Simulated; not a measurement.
# CoO3Ca2, PBE with spin-orbit coupling: a self-consistent calculation at fixed positions

Program: an electronic-structure code (development build), plane waves with its own PAW datasets. The cell is strained, with displaced atoms. It was generated, and needn't be a real material.

## Input

Lengths are in Å, energies in eV and positions fractional. Keys for the starting density, mixing and convergence are left out.

```yaml
crystal:
  lattice:
    - [2.446719, 2.334728, -0.006292]
    - [2.448875, -2.337015, 0.011525]
    - [1.543344, 0.041232, -10.859802]
  atoms:
    - { symbol: Co, position: [0.636987, 0.702095, 0.478752], spin: 3, spin_axis: [0.1407, 0.00376, -0.99005] }
    - { symbol: O, position: [0.176938, 0.231171, 0.493698] }
    - { symbol: O, position: [0.81227, 0.816898, 0.312414] }
    - { symbol: Ca, position: [0.219324, 0.330244, 0.284003] }
    - { symbol: Ca, position: [0.202492, 0.162064, 0.72256] }
    - { symbol: O, position: [0.733427, 0.758063, 0.654622] }
kpoints:
  mp_grid: { grid: [5, 5, 2], shift: [0.5, 0.5, 0.0] }
magnetization:
  noncollinear: true
  spin_orbit: true
scf:
  occupations: { method: fermi_dirac }
hamiltonian:
  pseudopotentials: { kind: paw_fr }
  xc: pbe
basis:
  ecutwfc: 420
```

## Result

- Free energy: -10465.0858 eV per cell, -1744.1810 eV per atom (its zero depends on the PAW datasets)
- Energy extrapolated to zero smearing: -10465.0282 eV per cell
- Valence electrons: 55
- k-points at the start of the run: 50
- Spin: spinor wavefunctions
- Total spin moment of the cell: about (-0.1, -0.1, -3.3) μB

Electrons near each atom are the smooth valence density's integral over a sphere (radii in Å: Co 1.39, O 0.95, Ca 1.40). The spheres may overlap, only waves up to 11 Å⁻¹ are summed, and the values aren't ionic charges. The spin moments are the program's own, under a smooth weight round each atom that overlaps its neighbours', so an atom can show some of a neighbour's spin and they needn't add up to the total.

| Atom | Electrons | Spin moment (x, y, z), μB |
|---|---|---|
| Co 1 | 16.41 | -0.05, -0.08, -2.55 |
| O 2 | 5.53 | -0.01, -0.01, -0.37 |
| O 3 | 5.70 | -0.01, -0.01, -0.27 |
| Ca 4 | 8.74 | 0.00, 0.00, -0.01 |
| Ca 5 | 8.49 | 0.00, 0.00, -0.01 |
| O 6 | 5.60 | 0.00, -0.01, -0.19 |

Long-wave Fourier components of the smooth valence density, as its integral over the cell times exp(-iG·r), in electrons:

| h k l | d, Å | Re | Im |
|---|---|---|---|
| 0 0 1 | 10.861 | -31.6 | -2.94 |
| 0 0 2 | 5.431 | -0.54 | 3.77 |
| 0 0 3 | 3.620 | -0.43 | -3.19 |
| 0 1 0 | 3.367 | -0.82 | 6.39 |
| 1 0 0 | 3.361 | -2.03 | 3.05 |
| 1 0 1 | 3.307 | 6.43 | -8.03 |
| 0 1 1 | 3.303 | 3.87 | -4.97 |
| 0 1 -1 | 3.136 | 1.00 | -14.3 |
| 1 0 -1 | 3.121 | 4.06 | -6.87 |
| 1 0 2 | 2.998 | -9.85 | 10.0 |
| 0 1 2 | 2.987 | -5.76 | 9.27 |
| 0 1 -2 | 2.751 | -3.47 | 12.7 |
| 1 0 -2 | 2.735 | -8.50 | 10.3 |
| 0 0 4 | 2.715 | 18.8 | 4.78 |

This state isn't known to be the ground state.
